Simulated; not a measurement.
# P, PBE: a self-consistent calculation at fixed positions

Program: an electronic-structure code (development build), plane waves with its own PAW datasets. The system is an isolated atom, molecule or cluster in a periodic box.

## Input

Lengths are in Å, energies in eV and positions fractional. Keys for the starting density, mixing and convergence are left out.

```yaml
crystal:
  lattice:
    - [8.854862, 0.0, 0.0]
    - [0.0, 5.334957, 0.0]
    - [0.0, 0.0, 6.033361]
  atoms:
    - { symbol: P, position: [0.136944, 0.034539, 0.030988] }
kpoints:
  mp_grid: { grid: [1, 1, 1], shift: [0.0, 0.0, 0.0] }
magnetization:
  spin_polarized: false
scf:
  occupations: { method: fermi_dirac }
  lower_state_search: "off"
hamiltonian:
  pseudopotentials: { kind: paw }
  xc: pbe
basis:
  ecutwfc: 420
```

## Result

- Free energy: -750.6026 eV per cell, -750.6026 eV per atom (its zero depends on the PAW datasets)
- Energy extrapolated to zero smearing: -750.3973 eV per cell
- Valence electrons: 5
- k-points at the start of the run: 1
- Spin: not polarised

Electrons near each atom are the smooth valence density's integral over a sphere (radii in Å: P 1.39). The spheres may overlap, only waves up to 11 Å⁻¹ are summed, and the values aren't ionic charges.

| Atom | Electrons |
|---|---|
| P 1 | 3.70 |

Long-wave Fourier components of the smooth valence density, as its integral over the cell times exp(-iG·r), in electrons:

| h k l | d, Å | Re | Im |
|---|---|---|---|
| 1 0 0 | 8.855 | 2.83 | -3.30 |
| 0 0 1 | 6.033 | 3.70 | -0.73 |
| 0 1 0 | 5.335 | 3.47 | -0.77 |
| 1 0 1 | 4.986 | 1.63 | -2.87 |
| 1 0 -1 | 4.986 | 2.60 | -2.04 |
| 1 1 0 | 4.570 | 1.47 | -2.74 |
| 1 -1 0 | 4.570 | 2.49 | -1.87 |
| 2 0 0 | 4.427 | -0.43 | -2.87 |
| 0 1 1 | 3.997 | 2.48 | -1.08 |
| 0 1 -1 | 3.997 | 2.71 | -0.06 |
| 1 1 1 | 3.643 | 0.70 | -2.27 |
| 1 1 -1 | 3.643 | 1.51 | -1.84 |
| 1 -1 1 | 3.643 | 1.59 | -1.77 |
| 1 -1 -1 | 3.643 | 2.14 | -1.03 |

This state isn't known to be the ground state.
